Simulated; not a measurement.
# O6Fe2B2, r2SCAN: a self-consistent calculation at fixed positions

Program: an electronic-structure code (development build), plane waves with its own PAW datasets. The cell is a known structure type with other elements put in, then strained and with its atoms displaced. It was generated, and needn't be a real material. It carries a charge of -1 e.

## Input

Lengths are in Å, energies in eV and positions fractional. Keys for the starting density, mixing and convergence are left out.

```yaml
crystal:
  lattice:
    - [2.316044, 3.989656, 0.05201]
    - [-2.254741, 3.954262, -0.002286]
    - [-2.218341, 1.336336, 4.643624]
  atoms:
    - { symbol: O, position: [0.939325, 0.497925, 0.752298] }
    - { symbol: O, position: [0.541732, 0.224933, 0.733495] }
    - { symbol: O, position: [0.269316, 0.7607, 0.780627] }
    - { symbol: O, position: [0.074082, 0.466636, 0.250418] }
    - { symbol: O, position: [0.480728, 0.805033, 0.244105] }
    - { symbol: O, position: [0.725227, 0.23792, 0.234863] }
    - { symbol: Fe, position: [0.999921, 0.986349, 0.991269] }
    - { symbol: Fe, position: [0.503619, 0.99556, 0.507315] }
    - { symbol: B, position: [0.277792, 0.492727, 0.748585] }
    - { symbol: B, position: [0.790001, 0.447831, 0.269809] }
kpoints:
  mp_grid: { grid: [5, 5, 4], shift: [0.5, 0.5, 0.0] }
magnetization:
  spin_polarized: false
scf:
  occupations: { method: fermi_dirac, width: 0.1069 }
  lower_state_search: "off"
hamiltonian:
  pseudopotentials: { kind: paw }
  xc: r2scan
total_charge: -1
basis:
  ecutwfc: 500
```

## Result

- Free energy: -12687.2296 eV per cell, -1268.7230 eV per atom (its zero depends on the PAW datasets)
- Energy extrapolated to zero smearing: -12687.1179 eV per cell
- Valence electrons: 75
- k-points at the start of the run: 51
- Spin: not polarised

Electrons near each atom are the smooth valence density's integral over a sphere (radii in Å: O 0.95, Fe 1.40, B 1.15). The spheres may overlap, only waves up to 11 Å⁻¹ are summed, and the values aren't ionic charges.

| Atom | Electrons |
|---|---|
| O 1 | 5.83 |
| O 2 | 6.09 |
| O 3 | 6.07 |
| O 4 | 5.99 |
| O 5 | 5.86 |
| O 6 | 6.11 |
| Fe 7 | 16.22 |
| Fe 8 | 16.43 |
| B 9 | 5.87 |
| B 10 | 5.93 |

Long-wave Fourier components of the smooth valence density, as the integral over the cell of the density times exp(-iG·r), in electrons:

| h k l | d, Å | Re | Im |
|---|---|---|---|
| 0 0 1 | 4.661 | 1.00 | 1.24 |
| 1 0 0 | 3.862 | -2.00 | 0.57 |
| 1 1 0 | 3.808 | 0.00 | 0.63 |
| 0 1 1 | 3.774 | -1.54 | 2.05 |
| 1 1 1 | 3.472 | 18.2 | 2.45 |
| 0 1 0 | 3.450 | 15.0 | -0.43 |
| 1 0 -1 | 3.424 | 17.9 | -1.02 |
| 1 0 1 | 2.665 | 26.4 | -0.76 |
| 1 1 -1 | 2.608 | 27.5 | -1.24 |
| 0 1 2 | 2.595 | 25.1 | 2.45 |
| 0 0 2 | 2.331 | -4.03 | 0.14 |
| 2 1 0 | 2.306 | 11.7 | 0.28 |
| 1 1 2 | 2.300 | 1.22 | 3.49 |
| 0 1 -1 | 2.295 | 1.26 | 1.25 |

This state isn't known to be the ground state. Spin polarisation was switched off, and a magnetic state may lie much lower.
